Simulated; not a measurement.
# Cs2N2O6, PBE: a self-consistent calculation at fixed positions

Program: an electronic-structure code (development build), plane waves with its own PAW datasets. The cell is strained, with displaced atoms. It was generated, and needn't be a real material.

## Input

Lengths are in Å, energies in eV and positions fractional. Keys for the starting density, mixing and convergence are left out.

```yaml
crystal:
  lattice:
    - [5.750146, -0.005009, 0.001446]
    - [-0.004414, 5.072053, 0.008549]
    - [0.001233, 0.008275, 4.913827]
  atoms:
    - { symbol: Cs, position: [0.008979, 0.50428, 0.564482] }
    - { symbol: Cs, position: [0.504304, 0.004424, 0.41318] }
    - { symbol: "N", position: [0.982975, 0.989638, 0.024958] }
    - { symbol: "N", position: [0.512874, 0.524207, 0.9898] }
    - { symbol: O, position: [0.179411, 0.013059, 0.907086] }
    - { symbol: O, position: [0.826679, 0.002881, 0.901033] }
    - { symbol: O, position: [0.679003, 0.484421, 0.140627] }
    - { symbol: O, position: [0.301558, 0.494051, 0.114751] }
    - { symbol: O, position: [0.015701, 0.019607, 0.249199] }
    - { symbol: O, position: [0.510541, 0.488053, 0.730648] }
kpoints:
  mp_grid: { grid: [3, 4, 4], shift: [0.0, 0.5, 0.0] }
magnetization:
  spin_polarized: false
scf:
  occupations: { method: fermi_dirac }
  lower_state_search: "off"
hamiltonian:
  pseudopotentials: { kind: paw }
  xc: pbe
basis:
  ecutwfc: 420
```

## Result

- Free energy: -15505.0431 eV per cell, -1550.5043 eV per atom (its zero depends on the PAW datasets)
- Energy extrapolated to zero smearing: -15505.0425 eV per cell
- Valence electrons: 64
- k-points at the start of the run: 24
- Spin: not polarised

Electrons near each atom are the smooth valence density's integral over a sphere (radii in Å: Cs 1.40, N 1.02, O 0.95). The spheres may overlap, only waves up to 11 Å⁻¹ are summed, and the values aren't ionic charges.

| Atom | Electrons |
|---|---|
| Cs 1 | 6.75 |
| Cs 2 | 6.74 |
| N 3 | 7.99 |
| N 4 | 6.39 |
| O 5 | 6.01 |
| O 6 | 6.44 |
| O 7 | 6.03 |
| O 8 | 5.76 |
| O 9 | 6.36 |
| O 10 | 5.90 |

Long-wave Fourier components of the smooth valence density, as the integral over the cell of the density times exp(-iG·r), in electrons:

| h k l | d, Å | Re | Im |
|---|---|---|---|
| 1 0 0 | 5.750 | 0.77 | -0.10 |
| 0 1 0 | 5.072 | 0.10 | -1.48 |
| 0 0 1 | 4.914 | 13.3 | -2.68 |
| 1 -1 0 | 3.807 | 16.2 | 0.04 |
| 1 1 0 | 3.800 | 16.0 | -0.48 |
| 1 0 1 | 3.736 | 1.06 | -1.66 |
| 1 0 -1 | 3.735 | 1.70 | 1.11 |
| 0 1 1 | 3.535 | 1.62 | -1.67 |
| 0 1 -1 | 3.523 | 2.71 | 1.46 |
| 1 -1 -1 | 3.013 | 16.1 | 0.60 |
| 1 1 1 | 3.010 | 14.9 | -0.43 |
| 1 -1 1 | 3.006 | 16.2 | 0.98 |
| 1 1 -1 | 3.002 | 16.7 | 0.24 |
| 2 0 0 | 2.875 | 7.81 | -2.30 |

This state isn't known to be the ground state.
